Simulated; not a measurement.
# COH3, B3LYP: a self-consistent calculation at fixed positions

Program: an electronic-structure code (development build), plane waves with its own PAW datasets. The system is an isolated atom, molecule or cluster in a periodic box.

## Input

Lengths are in Å, energies in eV and positions fractional. Keys for the starting density, mixing and convergence are left out.

```yaml
crystal:
  lattice:
    - [11.760959, 0.0, 0.0]
    - [0.0, 10.98901, 0.0]
    - [0.0, 0.0, 10.887939]
  atoms:
    - { symbol: C, position: [0.549110142, 0.472916883, 0.510837877], spin: 1.0 }
    - { symbol: O, position: [0.446778298, 0.498974926, 0.5767767], spin: 0.0 }
    - { symbol: H, position: [0.603221013, 0.565276275, 0.507182184], spin: 0.0 }
    - { symbol: H, position: [0.53302902, 0.434723725, 0.4232233], spin: 0.0 }
    - { symbol: H, position: [0.396778987, 0.544409155, 0.504885073], spin: 0.0 }
kpoints:
  mp_grid: { grid: [1, 1, 1], shift: [0, 0, 0] }
magnetization:
  spin_polarized: true
scf:
  occupations: { method: gaussian, width: 0.0238 }
hamiltonian:
  pseudopotentials: { kind: paw }
  xc: b3lyp
basis:
  ecutwfc: 420
```

## Result

- Free energy: -866.7484 eV per cell, -173.3497 eV per atom (its zero depends on the PAW datasets)
- Valence electrons: 13
- k-points at the start of the run: 1
- Spin: collinear
- Total spin moment of the cell: about 1.0 μB

Electrons near each atom are the smooth valence density's integral over a sphere (radii in Å: C 1.06, O 0.95, H 0.66). The spheres may overlap, only waves up to 11 Å⁻¹ are summed, and the values aren't ionic charges. The spin moments are the program's own, from other spheres that don't overlap.

| Atom | Electrons | Spin moment, μB |
|---|---|---|
| C 1 | 4.26 | 0.17 |
| O 2 | 5.83 | 0.02 |
| H 3 | 0.76 | 0.01 |
| H 4 | 0.92 | 0.00 |
| H 5 | 0.77 | 0.02 |

Long-wave Fourier components of the smooth valence density, as its integral over the cell times exp(-iG·r), in electrons:

| h k l | d, Å | Re | Im |
|---|---|---|---|
| 1 0 0 | 11.761 | -11.7 | -0.53 |
| 0 1 0 | 10.989 | -12.3 | -0.51 |
| 0 0 1 | 10.888 | -11.7 | 2.81 |
| 1 1 0 | 8.029 | 11.3 | 1.14 |
| 1 -1 0 | 8.029 | 11.0 | 0.06 |
| 1 0 1 | 7.990 | 11.5 | -2.22 |
| 1 0 -1 | 7.990 | 9.60 | 2.88 |
| 0 1 1 | 7.734 | 11.0 | -2.29 |
| 0 1 -1 | 7.734 | 11.2 | 3.19 |
| 1 1 1 | 6.462 | -10.9 | 1.59 |
| 1 1 -1 | 6.462 | -9.35 | -3.35 |
| 1 -1 1 | 6.462 | -10.9 | 2.61 |
| 1 -1 -1 | 6.462 | -8.83 | -2.43 |
| 2 0 0 | 5.880 | 8.44 | 1.06 |

This state isn't known to be the ground state.
